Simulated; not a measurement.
# Yb3Cd4Au4, r2SCAN: a self-consistent calculation at fixed positions

Program: an electronic-structure code (development build), plane waves with its own PAW datasets. The cell is a crystal's, with a point defect. It was generated, and needn't be a real material.

## Input

Lengths are in Å, energies in eV and positions fractional. Keys for the starting density, mixing and convergence are left out.

```yaml
crystal:
  lattice:
    - [7.313651, -0.130458, 0.118765]
    - [-0.077197, 4.332027, -0.024754]
    - [0.142166, -0.050076, 8.833453]
  atoms:
    - { symbol: Yb, position: [0.073616, 0.257519, 0.673197] }
    - { symbol: Yb, position: [0.421056, 0.785416, 0.1688] }
    - { symbol: Yb, position: [0.971996, 0.763404, 0.317571] }
    - { symbol: Cd, position: [0.110292, 0.272458, 0.074586] }
    - { symbol: Cd, position: [0.325921, 0.7323, 0.553218] }
    - { symbol: Cd, position: [0.648279, 0.293356, 0.433447] }
    - { symbol: Cd, position: [0.846388, 0.807912, 0.932091] }
    - { symbol: Au, position: [0.265145, 0.236916, 0.388585] }
    - { symbol: Au, position: [0.252722, 0.757487, 0.872541] }
    - { symbol: Au, position: [0.772739, 0.269172, 0.13545] }
    - { symbol: Au, position: [0.737273, 0.734541, 0.63965] }
kpoints:
  mp_grid: { grid: [3, 4, 2], shift: [0.0, 0.5, 0.0] }
magnetization:
  spin_polarized: false
scf:
  occupations: { method: fermi_dirac }
  lower_state_search: standard
hamiltonian:
  pseudopotentials: { kind: paw }
  xc: r2scan
basis:
  ecutwfc: 500
```

## Result

- Free energy: -127148.7539 eV per cell, -11558.9776 eV per atom (its zero depends on the PAW datasets)
- Energy extrapolated to zero smearing: -127148.5736 eV per cell
- Valence electrons: 228
- k-points at the start of the run: 12
- Spin: not polarised

Electrons near each atom are the smooth valence density's integral over a sphere (radii in Å: Yb 1.40, Cd 1.40, Au 1.40). The spheres may overlap, only waves up to 11 Å⁻¹ are summed, and the values aren't ionic charges.

| Atom | Electrons |
|---|---|
| Yb 1 | 22.01 |
| Yb 2 | 21.98 |
| Yb 3 | 22.01 |
| Cd 4 | 18.91 |
| Cd 5 | 18.91 |
| Cd 6 | 18.78 |
| Cd 7 | 18.75 |
| Au 8 | 18.05 |
| Au 9 | 17.85 |
| Au 10 | 17.98 |
| Au 11 | 17.82 |

Long-wave Fourier components of the smooth valence density, as its integral over the cell times exp(-iG·r), in electrons:

| h k l | d, Å | Re | Im |
|---|---|---|---|
| 0 0 1 | 8.830 | -10.7 | -20.8 |
| 1 0 0 | 7.307 | 26.5 | -14.8 |
| 1 0 1 | 5.720 | 19.2 | 15.8 |
| 1 0 -1 | 5.543 | 11.9 | -7.23 |
| 0 0 2 | 4.415 | 7.18 | -16.7 |
| 0 1 0 | 4.330 | 1.00 | 18.6 |
| 0 1 -1 | 3.904 | 25.1 | 12.3 |
| 0 1 1 | 3.872 | -5.70 | 9.32 |
| 1 0 2 | 3.833 | -8.86 | 6.93 |
| 1 -1 0 | 3.784 | 0.60 | 15.8 |
| 1 0 -2 | 3.726 | -15.0 | -5.06 |
| 1 1 0 | 3.668 | 2.61 | -19.5 |
| 2 0 0 | 3.654 | -31.4 | 8.79 |
| 1 -1 1 | 3.511 | -27.0 | 35.7 |

This state isn't known to be the ground state.
